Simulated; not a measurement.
# Rh3Si4, PBEsol: a self-consistent calculation at fixed positions

Program: an electronic-structure code (development build), plane waves with its own PAW datasets. The cell is a crystal's, with a point defect. It was generated, and needn't be a real material.

## Input

Lengths are in Å, energies in eV and positions fractional. Keys for the starting density, mixing and convergence are left out.

```yaml
crystal:
  lattice:
    - [4.634265, -0.003228, -0.023681]
    - [-0.003214, 4.629807, -0.01055]
    - [2.164733, -0.013023, 5.024564]
  atoms:
    - { symbol: Rh, position: [0.198627, 0.843678, 0.093074] }
    - { symbol: Rh, position: [0.308029, 0.346576, 0.397575] }
    - { symbol: Rh, position: [0.706952, 0.647627, 0.596817] }
    - { symbol: Si, position: [0.19212, 0.860067, 0.605589] }
    - { symbol: Si, position: [0.29331, 0.358522, 0.898163] }
    - { symbol: Si, position: [0.80568, 0.138721, 0.395307] }
    - { symbol: Si, position: [0.692682, 0.642121, 0.104442] }
kpoints:
  mp_grid: { grid: [4, 4, 4], shift: [0.5, 0.0, 0.0] }
magnetization:
  spin_polarized: false
scf:
  occupations: { method: methfessel_paxton, width: 0.1856 }
hamiltonian:
  pseudopotentials: { kind: paw }
  xc: pbesol
basis:
  ecutwfc: 420
```

## Result

- Free energy: -21505.7677 eV per cell, -3072.2525 eV per atom (its zero depends on the PAW datasets)
- Energy extrapolated to zero smearing: -21505.7670 eV per cell
- Valence electrons: 67
- k-points at the start of the run: 32
- Spin: not polarised

Electrons near each atom are the smooth valence density's integral over a sphere (radii in Å: Rh 1.40, Si 1.40). The spheres may overlap, only waves up to 11 Å⁻¹ are summed, and the values aren't ionic charges.

| Atom | Electrons |
|---|---|
| Rh 1 | 16.53 |
| Rh 2 | 16.55 |
| Rh 3 | 16.52 |
| Si 4 | 3.44 |
| Si 5 | 3.39 |
| Si 6 | 3.58 |
| Si 7 | 3.45 |

Long-wave Fourier components of the smooth valence density, as its integral over the cell times exp(-iG·r), in electrons:

| h k l | d, Å | Re | Im |
|---|---|---|---|
| 0 0 1 | 5.035 | -11.2 | -8.27 |
| 0 1 0 | 4.630 | -8.42 | 11.2 |
| 1 0 0 | 4.265 | -3.94 | -12.3 |
| 1 0 1 | 4.152 | -8.95 | -12.4 |
| 0 1 -1 | 3.416 | 19.7 | 11.8 |
| 0 1 1 | 3.400 | 8.00 | 4.54 |
| 1 1 0 | 3.138 | -1.36 | -2.52 |
| 1 -1 0 | 3.136 | 15.3 | -10.0 |
| 1 -1 1 | 3.096 | -20.3 | -2.88 |
| 1 1 1 | 3.086 | 24.8 | -8.53 |
| 1 0 -1 | 2.765 | 21.4 | -7.25 |
| 1 0 2 | 2.674 | 8.26 | -6.58 |
| 0 0 2 | 2.518 | 9.71 | -8.13 |
| 1 1 -1 | 2.377 | 7.42 | 2.75 |

This state isn't known to be the ground state.
